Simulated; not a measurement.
# OsCaBa2O6, r2SCAN +U with spin-orbit coupling: a self-consistent calculation at fixed positions

Program: an electronic-structure code (development build), plane waves with its own PAW datasets. The cell is a known structure type with other elements put in, at an estimated volume. It was generated, and needn't be a real material.

## Input

Lengths are in Å, energies in eV and positions fractional. Keys for the starting density, mixing and convergence are left out.

```yaml
crystal:
  lattice:
    - [0.0, 4.16181481, 4.16181481]
    - [4.16181481, 0.0, 4.16181481]
    - [4.16181481, 4.16181481, 0.0]
  atoms:
    - { symbol: Os, position: [0.0, 0.0, 0.0] }
    - { symbol: Ca, position: [0.5, 0.5, 0.5] }
    - { symbol: Ba, position: [0.25, 0.25, 0.25] }
    - { symbol: Ba, position: [0.75, 0.75, 0.75] }
    - { symbol: O, position: [0.773918964, 0.226081036, 0.226081036] }
    - { symbol: O, position: [0.226081036, 0.773918964, 0.773918964] }
    - { symbol: O, position: [0.226081036, 0.773918964, 0.226081036] }
    - { symbol: O, position: [0.773918964, 0.226081036, 0.773918964] }
    - { symbol: O, position: [0.226081036, 0.226081036, 0.773918964] }
    - { symbol: O, position: [0.773918964, 0.773918964, 0.226081036] }
kpoints:
  mp_grid: { grid: [4, 4, 4], shift: [0.0, 0.0, 0.0] }
magnetization:
  noncollinear: true
  spin_orbit: true
scf:
  occupations: { method: fermi_dirac }
hamiltonian:
  pseudopotentials: { kind: paw_fr }
  xc: r2scan
  hubbard:
    projectors: all-electron-ortho-atomic
    sites: [{ species: Os, l: d, u: 3.81, j: 0.51 }]
basis:
  ecutwfc: 500
```

## Result

- Free energy: -28513.2845 eV per cell, -2851.3284 eV per atom (its zero depends on the PAW datasets)
- Energy extrapolated to zero smearing: -28513.2246 eV per cell
- Valence electrons: 82
- k-points at the start of the run: 36 (the crystal's symmetry wasn't imposed)
- Spin: spinor wavefunctions, with every site's spin moment under 0.01 μB

Electrons near each atom are the smooth valence density's integral over a sphere (radii in Å: Os 1.40, Ca 1.40, Ba 1.40, O 0.95). The spheres may overlap, only waves up to 11 Å⁻¹ are summed, and the values aren't ionic charges.

| Atom | Electrons |
|---|---|
| Os 1 | 16.23 |
| Ca 2 | 8.77 |
| Ba 3 | 7.35 |
| Ba 4 | 7.35 |
| O 5 | 5.77 |
| O 6 | 5.77 |
| O 7 | 5.77 |
| O 8 | 5.77 |
| O 9 | 5.77 |
| O 10 | 5.77 |

Eigenvalues of the Hubbard occupation matrices (spin and orbital together):

- Os 1 5d: 0.42 0.42 0.44 0.44 0.45 0.45 0.61 0.61 0.88 0.88

Long-wave Fourier components of the smooth valence density, as its integral over the cell times exp(-iG·r), in electrons:

| h k l | d, Å | Re | Im |
|---|---|---|---|
| 0 0 1 | 4.806 | 9.53 | 0.00 |
| 0 1 0 | 4.806 | 9.53 | 0.00 |
| 1 0 0 | 4.806 | 9.53 | 0.00 |
| 1 1 1 | 4.806 | 9.53 | 0.00 |
| 0 1 1 | 4.162 | 18.6 | 0.00 |
| 1 0 1 | 4.162 | 18.6 | 0.00 |
| 1 1 0 | 4.162 | 18.6 | 0.00 |
| 0 1 -1 | 2.943 | 12.6 | 0.00 |
| 1 0 -1 | 2.943 | 12.6 | 0.00 |
| 1 1 2 | 2.943 | 12.6 | 0.00 |
| 1 2 1 | 2.943 | 12.6 | 0.00 |
| 1 -1 0 | 2.943 | 12.6 | 0.00 |
| 2 1 1 | 2.943 | 12.6 | 0.00 |
| 0 1 2 | 2.510 | 1.33 | 0.00 |

A later search on this cell and these settings reached a state 52 meV per atom lower, so the state above isn't the ground state.
